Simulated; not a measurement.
# Sc6Nb2, r2SCAN: a self-consistent calculation at fixed positions

Program: an electronic-structure code (development build), plane waves with its own PAW datasets. The cell is a known structure type with other elements put in, at an estimated volume. It was generated, and needn't be a real material.

## Input

Lengths are in Å, energies in eV and positions fractional. Keys for the starting density, mixing and convergence are left out.

```yaml
crystal:
  lattice:
    - [6.107562, 0.0, 0.0]
    - [-3.053781, 5.289305, 0.0]
    - [0.0, 0.0, 4.929995]
  atoms:
    - { symbol: Sc, position: [0.833, 0.167, 0.25] }
    - { symbol: Sc, position: [0.666, 0.833, 0.75] }
    - { symbol: Sc, position: [0.833, 0.666, 0.25] }
    - { symbol: Sc, position: [0.167, 0.833, 0.75] }
    - { symbol: Sc, position: [0.334, 0.167, 0.25] }
    - { symbol: Sc, position: [0.167, 0.334, 0.75] }
    - { symbol: Nb, position: [0.3333, 0.6667, 0.25] }
    - { symbol: Nb, position: [0.6666, 0.3333, 0.75] }
kpoints:
  mp_grid: { grid: [4, 4, 4], shift: [0.0, 0.0, 0.0] }
magnetization:
  spin_polarized: false
scf:
  occupations: { method: fermi_dirac }
  lower_state_search: "off"
hamiltonian:
  pseudopotentials: { kind: paw }
  xc: r2scan
basis:
  ecutwfc: 500
```

## Result

- Free energy: -21969.4802 eV per cell, -2746.1850 eV per atom (its zero depends on the PAW datasets)
- Energy extrapolated to zero smearing: -21969.3352 eV per cell
- Valence electrons: 92
- k-points at the start of the run: 21
- Spin: not polarised

Electrons near each atom are the smooth valence density's integral over a sphere (radii in Å: Sc 1.40, Nb 1.40). The spheres may overlap, only waves up to 11 Å⁻¹ are summed, and the values aren't ionic charges.

| Atom | Electrons |
|---|---|
| Sc 1 | 9.70 |
| Sc 2 | 9.70 |
| Sc 3 | 9.70 |
| Sc 4 | 9.70 |
| Sc 5 | 9.70 |
| Sc 6 | 9.70 |
| Nb 7 | 11.36 |
| Nb 8 | 11.36 |

Long-wave Fourier components of the smooth valence density, as its integral over the cell times exp(-iG·r), in electrons:

| h k l | d, Å | Re | Im |
|---|---|---|---|
| 0 1 0 | 5.289 | -1.55 | 0.00 |
| 1 0 0 | 5.289 | -1.56 | 0.00 |
| 1 -1 0 | 5.289 | -1.56 | 0.00 |
| 0 1 1 | 3.606 | 1.47 | 0.00 |
| 0 1 -1 | 3.606 | -1.47 | 0.00 |
| 1 0 1 | 3.606 | -1.47 | 0.00 |
| 1 0 -1 | 3.606 | 1.47 | 0.00 |
| 1 -1 1 | 3.606 | 1.47 | 0.00 |
| 1 -1 -1 | 3.606 | -1.47 | 0.00 |
| 1 1 0 | 3.054 | 0.96 | 0.00 |
| 1 -2 0 | 3.054 | 0.96 | 0.00 |
| 2 -1 0 | 3.054 | 0.96 | 0.01 |
| 0 2 0 | 2.645 | -22.7 | 0.00 |
| 2 0 0 | 2.645 | -22.7 | 0.00 |

This state isn't known to be the ground state.
